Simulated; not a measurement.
# Mg2V2O6, PBE +U: a self-consistent calculation at fixed positions

Program: an electronic-structure code (development build), plane waves with its own PAW datasets. The cell matches entry 9009749 of the Crystallography Open Database, at 1.033 times its volume per atom.

## Input

Lengths are in Å, energies in eV and positions fractional. Keys for the starting density, mixing and convergence are left out.

```yaml
crystal:
  lattice:
    - [2.65004993, 5.06860589, 0.0]
    - [2.65004993, -5.06860589, 0.0]
    - [0.0, 0.0, -5.34761172]
  atoms:
    - { symbol: Mg, position: [0.4267, 0.5733, 0.0] }
    - { symbol: Mg, position: [0.5733, 0.4267, 0.5] }
    - { symbol: V, position: [0.0686, 0.9314, 0.989] }
    - { symbol: V, position: [0.9314, 0.0686, 0.489] }
    - { symbol: O, position: [0.2333, 0.2433, 0.736] }
    - { symbol: O, position: [0.7667, 0.7567, 0.236] }
    - { symbol: O, position: [0.7567, 0.7667, 0.736] }
    - { symbol: O, position: [0.2433, 0.2333, 0.236] }
    - { symbol: O, position: [0.233, 0.767, 0.975] }
    - { symbol: O, position: [0.767, 0.233, 0.475] }
kpoints:
  mp_grid: { grid: [4, 4, 4], shift: [0.0, 0.0, 0.0] }
magnetization:
  spin_polarized: true
scf:
  occupations: { method: fermi_dirac, width: 0.0446 }
hamiltonian:
  pseudopotentials: { kind: paw }
  xc: pbe
  hubbard:
    projectors: all-electron-ortho-atomic
    sites:
      - { species: V, l: d, u_eff: 2.68 }
      - { species: O, l: p, u_eff: 6.19 }
basis:
  ecutwfc: 420
```

## Result

- Free energy: -13069.9688 eV per cell, -1306.9969 eV per atom (its zero depends on the PAW datasets)
- Energy extrapolated to zero smearing: -13069.9688 eV per cell
- Valence electrons: 82
- k-points at the start of the run: 21
- Spin: collinear
- Total spin moment of the cell: about 2.0 μB

Electrons near each atom are the smooth valence density's integral over a sphere (radii in Å: Mg 1.40, V 1.40, O 0.95). The spheres may overlap, only waves up to 11 Å⁻¹ are summed, and the values aren't ionic charges. The spin moments are the program's own, from other spheres that don't overlap.

| Atom | Electrons | Spin moment, μB |
|---|---|---|
| Mg 1 | 9.61 | 0.00 |
| Mg 2 | 9.61 | 0.00 |
| V 3 | 13.39 | 0.76 |
| V 4 | 13.39 | 0.76 |
| O 5 | 5.85 | -0.01 |
| O 6 | 5.85 | -0.01 |
| O 7 | 5.85 | -0.01 |
| O 8 | 5.85 | -0.01 |
| O 9 | 5.80 | -0.09 |
| O 10 | 5.80 | -0.09 |

Long-wave Fourier components of the smooth valence density, as the integral over the cell of the density times exp(-iG·r), in electrons:

| h k l | d, Å | Re | Im |
|---|---|---|---|
| 1 -1 0 | 5.069 | 35.3 | 0.00 |
| 0 1 0 | 4.697 | 6.51 | 0.00 |
| 1 0 0 | 4.697 | 6.51 | 0.00 |
| 1 -1 1 | 3.679 | -0.02 | -3.94 |
| 1 -1 -1 | 3.679 | 0.02 | -3.94 |
| 0 1 1 | 3.529 | -2.05 | 24.0 |
| 0 1 -1 | 3.529 | 2.05 | 24.0 |
| 1 0 1 | 3.529 | 2.05 | -24.0 |
| 1 0 -1 | 3.529 | -2.05 | -24.0 |
| 1 -2 0 | 2.849 | 0.10 | 0.00 |
| 2 -1 0 | 2.849 | 0.10 | 0.00 |
| 0 0 2 | 2.674 | 19.3 | 1.61 |
| 1 1 0 | 2.650 | 19.6 | 0.00 |
| 2 -2 0 | 2.534 | 18.0 | 0.00 |

This state isn't known to be the ground state.
